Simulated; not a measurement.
# Rb2Pb2, a composed functional: a self-consistent calculation at fixed positions

Program: an electronic-structure code (development build), plane waves with its own PAW datasets. The cell is a known structure type with other elements put in, then strained and with its atoms displaced. It was generated, and needn't be a real material.

## Input

Lengths are in Å, energies in eV and positions fractional. Keys for the starting density, mixing and convergence are left out.

```yaml
crystal:
  lattice:
    - [4.731652, -0.019035, -0.015986]
    - [2.392663, -6.586466, -0.0388]
    - [0.01832, -0.025042, -5.361054]
  atoms:
    - { symbol: Rb, position: [0.334334, 0.23976, 0.716336] }
    - { symbol: Rb, position: [0.672477, 0.772572, 0.249586] }
    - { symbol: Pb, position: [0.114089, 0.742117, 0.74517] }
    - { symbol: Pb, position: [0.900497, 0.27536, 0.228098] }
kpoints:
  mp_grid: { grid: [4, 3, 4], shift: [0.5, 0.5, 0.5] }
magnetization:
  spin_polarized: false
scf:
  occupations: { method: fermi_dirac }
  lower_state_search: "off"
hamiltonian:
  pseudopotentials: { kind: paw }
  xc: { exchange: r2scan, correlation: pbe }
basis:
  ecutwfc: 500
```

## Result

- Free energy: -30391.4753 eV per cell, -7597.8688 eV per atom (its zero depends on the PAW datasets)
- Energy extrapolated to zero smearing: -30391.4223 eV per cell
- Valence electrons: 46
- k-points at the start of the run: 24
- Spin: not polarised

Electrons near each atom are the smooth valence density's integral over a sphere (radii in Å: Rb 1.40, Pb 1.40). The spheres may overlap, only waves up to 11 Å⁻¹ are summed, and the values aren't ionic charges.

| Atom | Electrons |
|---|---|
| Rb 1 | 7.52 |
| Rb 2 | 7.52 |
| Pb 3 | 11.95 |
| Pb 4 | 11.95 |

Long-wave Fourier components of the smooth valence density, as the integral over the cell of the density times exp(-iG·r), in electrons:

| h k l | d, Å | Re | Im |
|---|---|---|---|
| 0 1 0 | 6.577 | -0.99 | 0.08 |
| 0 0 1 | 5.361 | -0.17 | -0.05 |
| 1 1 0 | 4.464 | 0.01 | -0.45 |
| 1 0 0 | 4.441 | 10.2 | -0.61 |
| 0 1 1 | 4.174 | -8.39 | 0.20 |
| 0 1 -1 | 4.136 | 7.80 | -1.01 |
| 1 1 1 | 3.446 | -16.7 | 0.10 |
| 1 0 1 | 3.425 | 20.0 | 1.17 |
| 1 0 -1 | 3.414 | -17.4 | 2.26 |
| 1 1 -1 | 3.414 | 19.0 | -3.47 |
| 0 2 0 | 3.288 | -24.8 | 2.44 |
| 1 2 0 | 3.229 | -11.3 | 1.94 |
| 1 -1 0 | 3.203 | -3.61 | 0.03 |
| 0 2 1 | 2.815 | 4.68 | 0.01 |

This state isn't known to be the ground state.
